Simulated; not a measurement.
# S2TlHf, r2SCAN: a self-consistent calculation at fixed positions

Program: an electronic-structure code (development build), plane waves with its own PAW datasets. The cell is a known structure type with other elements put in, then strained and with its atoms displaced. It was generated, and needn't be a real material.

## Input

Lengths are in Å, energies in eV and positions fractional. Keys for the starting density, mixing and convergence are left out.

```yaml
crystal:
  lattice:
    - [1.837036, 3.404333, 0.093001]
    - [-1.952013, 3.470715, -0.099039]
    - [0.313679, -0.005694, 6.480499]
  atoms:
    - { symbol: S, position: [0.310399, 0.297603, 0.744412] }
    - { symbol: S, position: [0.687073, 0.636304, 0.219058] }
    - { symbol: Tl, position: [0.383764, 0.36495, 0.408725] }
    - { symbol: Hf, position: [0.950168, 0.021193, 0.990282] }
kpoints:
  mp_grid: { grid: [6, 5, 3], shift: [0.0, 0.5, 0.0] }
magnetization:
  spin_polarized: false
scf:
  occupations: { method: fermi_dirac }
  lower_state_search: "off"
hamiltonian:
  pseudopotentials: { kind: paw }
  xc: r2scan
basis:
  ecutwfc: 500
```

## Result

- Free energy: -29003.6483 eV per cell, -7250.9121 eV per atom (its zero depends on the PAW datasets)
- Energy extrapolated to zero smearing: -29003.6080 eV per cell
- Valence electrons: 51
- k-points at the start of the run: 46
- Spin: not polarised

Electrons near each atom are the smooth valence density's integral over a sphere (radii in Å: S 1.32, Tl 1.40, Hf 1.40). The spheres may overlap, only waves up to 11 Å⁻¹ are summed, and the values aren't ionic charges.

| Atom | Electrons |
|---|---|
| S 1 | 5.57 |
| S 2 | 5.69 |
| Tl 3 | 11.72 |
| Hf 4 | 23.86 |

Long-wave Fourier components of the smooth valence density, as its integral over the cell times exp(-iG·r), in electrons:

| h k l | d, Å | Re | Im |
|---|---|---|---|
| 0 0 1 | 6.456 | 14.8 | -4.49 |
| 1 1 0 | 3.436 | 14.4 | 10.4 |
| 0 1 0 | 3.357 | 10.3 | -8.94 |
| 1 0 0 | 3.261 | 9.46 | 0.61 |
| 0 0 2 | 3.228 | 15.3 | 7.60 |
| 0 1 -1 | 3.091 | 19.2 | -2.01 |
| 1 1 1 | 3.034 | 16.6 | -3.13 |
| 1 1 -1 | 3.032 | 17.5 | -3.40 |
| 1 0 1 | 3.017 | 22.8 | 13.7 |
| 0 1 1 | 2.877 | 21.6 | 6.56 |
| 1 0 -1 | 2.815 | 18.0 | 5.65 |
| 0 1 -2 | 2.436 | 10.4 | -2.21 |
| 1 0 2 | 2.399 | 16.6 | 1.50 |
| 1 1 2 | 2.354 | 10.4 | 6.94 |

This state isn't known to be the ground state.
